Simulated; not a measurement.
# Li8Pb8, PBE: a self-consistent calculation at fixed positions

Program: an electronic-structure code (development build), plane waves with its own PAW datasets. The cell is a known structure type with other elements put in, at an estimated volume. It was generated, and needn't be a real material.

## Input

Lengths are in Å, energies in eV and positions fractional. Keys for the starting density, mixing and convergence are left out.

```yaml
crystal:
  lattice:
    - [9.956913, 0.0, 0.0]
    - [1.0e-05, 9.956933, 0.0]
    - [-1.0e-05, 0.0, 4.20284]
  atoms:
    - { symbol: Li, position: [0.75046, 0.58102, 0.75022] }
    - { symbol: Li, position: [0.41898, 0.75046, 0.24978] }
    - { symbol: Li, position: [0.25046, 0.08102, 0.74978] }
    - { symbol: Li, position: [0.58102, 0.24954, 0.24978] }
    - { symbol: Li, position: [0.74955, 0.91898, 0.74978] }
    - { symbol: Li, position: [0.24954, 0.41898, 0.75022] }
    - { symbol: Li, position: [0.91898, 0.25045, 0.25022] }
    - { symbol: Li, position: [0.08102, 0.74955, 0.25022] }
    - { symbol: Pb, position: [0.24978, 0.94229, 0.24955] }
    - { symbol: Pb, position: [0.05771, 0.24978, 0.75045] }
    - { symbol: Pb, position: [0.74978, 0.44229, 0.25045] }
    - { symbol: Pb, position: [0.94229, 0.75022, 0.75045] }
    - { symbol: Pb, position: [0.25022, 0.55772, 0.25045] }
    - { symbol: Pb, position: [0.75022, 0.05771, 0.24955] }
    - { symbol: Pb, position: [0.55771, 0.74978, 0.74955] }
    - { symbol: Pb, position: [0.44229, 0.25022, 0.74955] }
kpoints:
  mp_grid: { grid: [2, 2, 4], shift: [0.5, 0.5, 0.5] }
magnetization:
  spin_polarized: false
scf:
  occupations: { method: gaussian, width: 0.02 }
  lower_state_search: "off"
hamiltonian:
  pseudopotentials: { kind: paw }
  xc: pbe
basis:
  ecutwfc: 420
```

## Result

- Free energy: -96880.5417 eV per cell, -6055.0339 eV per atom (its zero depends on the PAW datasets)
- Energy extrapolated to zero smearing: -96880.5417 eV per cell
- Valence electrons: 136
- k-points at the start of the run: 2
- Spin: not polarised

Electrons near each atom are the smooth valence density's integral over a sphere (radii in Å: Li 1.40, Pb 1.40). The spheres may overlap, only waves up to 11 Å⁻¹ are summed, and the values aren't ionic charges.

| Atom | Electrons |
|---|---|
| Li 1 | 3.08 |
| Li 2 | 3.08 |
| Li 3 | 3.08 |
| Li 4 | 3.08 |
| Li 5 | 3.08 |
| Li 6 | 3.08 |
| Li 7 | 3.08 |
| Li 8 | 3.08 |
| Pb 9 | 12.05 |
| Pb 10 | 12.05 |
| Pb 11 | 12.05 |
| Pb 12 | 12.05 |
| Pb 13 | 12.05 |
| Pb 14 | 12.05 |
| Pb 15 | 12.05 |
| Pb 16 | 12.05 |

Long-wave Fourier components of the smooth valence density, as its integral over the cell times exp(-iG·r), in electrons:

| h k l | d, Å | Re | Im |
|---|---|---|---|
| 1 1 0 | 7.041 | 0.08 | 0.00 |
| 1 -1 0 | 7.041 | 0.08 | 0.00 |
| 2 0 0 | 4.979 | -15.5 | 0.00 |
| 0 2 0 | 4.979 | -15.5 | 0.00 |
| 0 1 1 | 3.872 | 0.09 | 0.00 |
| 1 0 1 | 3.872 | 0.09 | 0.00 |
| 1 0 -1 | 3.872 | 0.09 | 0.00 |
| 0 1 -1 | 3.872 | 0.09 | 0.00 |
| 1 1 -1 | 3.609 | 0.00 | 32.7 |
| 1 1 1 | 3.609 | 0.00 | -32.7 |
| 1 -1 1 | 3.609 | 0.00 | 32.7 |
| 1 -1 -1 | 3.609 | 0.00 | -32.7 |
| 2 2 0 | 3.520 | -59.9 | 0.00 |
| 2 -2 0 | 3.520 | -59.9 | 0.00 |

This state isn't known to be the ground state.
